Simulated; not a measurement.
# HoPt, r2SCAN: a self-consistent calculation at fixed positions

Program: an electronic-structure code (development build), plane waves with its own PAW datasets. The cell is a known structure type with other elements put in, then strained and with its atoms displaced. It was generated, and needn't be a real material.

## Input

Lengths are in Å, energies in eV and positions fractional. Keys for the starting density, mixing and convergence are left out.

```yaml
crystal:
  lattice:
    - [3.63458, 0.007799, -0.007226]
    - [0.007799, 3.677097, 0.025216]
    - [-0.007226, 0.025216, 3.488723]
  atoms:
    - { symbol: Ho, position: [0.966618, 0.034552, 0.029168] }
    - { symbol: Pt, position: [0.507989, 0.500012, 0.585966] }
kpoints:
  mp_grid: { grid: [5, 5, 5], shift: [0.5, 0.0, 0.0] }
magnetization:
  spin_polarized: false
scf:
  occupations: { method: fermi_dirac, width: 0.0176 }
  lower_state_search: standard
hamiltonian:
  pseudopotentials: { kind: paw }
  xc: r2scan
basis:
  ecutwfc: 500
```

## Result

- Free energy: -23866.6377 eV per cell, -11933.3188 eV per atom (its zero depends on the PAW datasets)
- Energy extrapolated to zero smearing: -23866.6195 eV per cell
- Valence electrons: 39
- k-points at the start of the run: 63
- Spin: not polarised

Electrons near each atom are the smooth valence density's integral over a sphere (radii in Å: Ho 1.40, Pt 1.40). The spheres may overlap, only waves up to 11 Å⁻¹ are summed, and the values aren't ionic charges.

| Atom | Electrons |
|---|---|
| Ho 1 | 18.88 |
| Pt 2 | 16.95 |

Long-wave Fourier components of the smooth valence density, as its integral over the cell times exp(-iG·r), in electrons:

| h k l | d, Å | Re | Im |
|---|---|---|---|
| 0 1 0 | 3.677 | 2.05 | -3.32 |
| 1 0 0 | 3.635 | 2.13 | 3.84 |
| 0 0 1 | 3.488 | 3.98 | 3.71 |
| 1 1 0 | 2.590 | 21.4 | -0.55 |
| 1 -1 0 | 2.579 | 20.3 | 4.52 |
| 0 1 1 | 2.549 | 18.9 | -9.38 |
| 1 0 -1 | 2.522 | 18.9 | 8.80 |
| 0 1 -1 | 2.513 | 19.5 | 4.24 |
| 1 0 1 | 2.512 | 19.3 | -4.70 |
| 1 -1 -1 | 2.087 | 2.15 | 2.49 |
| 1 1 1 | 2.087 | 4.11 | 1.90 |
| 1 1 -1 | 2.073 | 3.78 | -1.43 |
| 1 -1 1 | 2.061 | 3.99 | 6.05 |
| 0 2 0 | 1.838 | 13.1 | -3.52 |

This state isn't known to be the ground state.
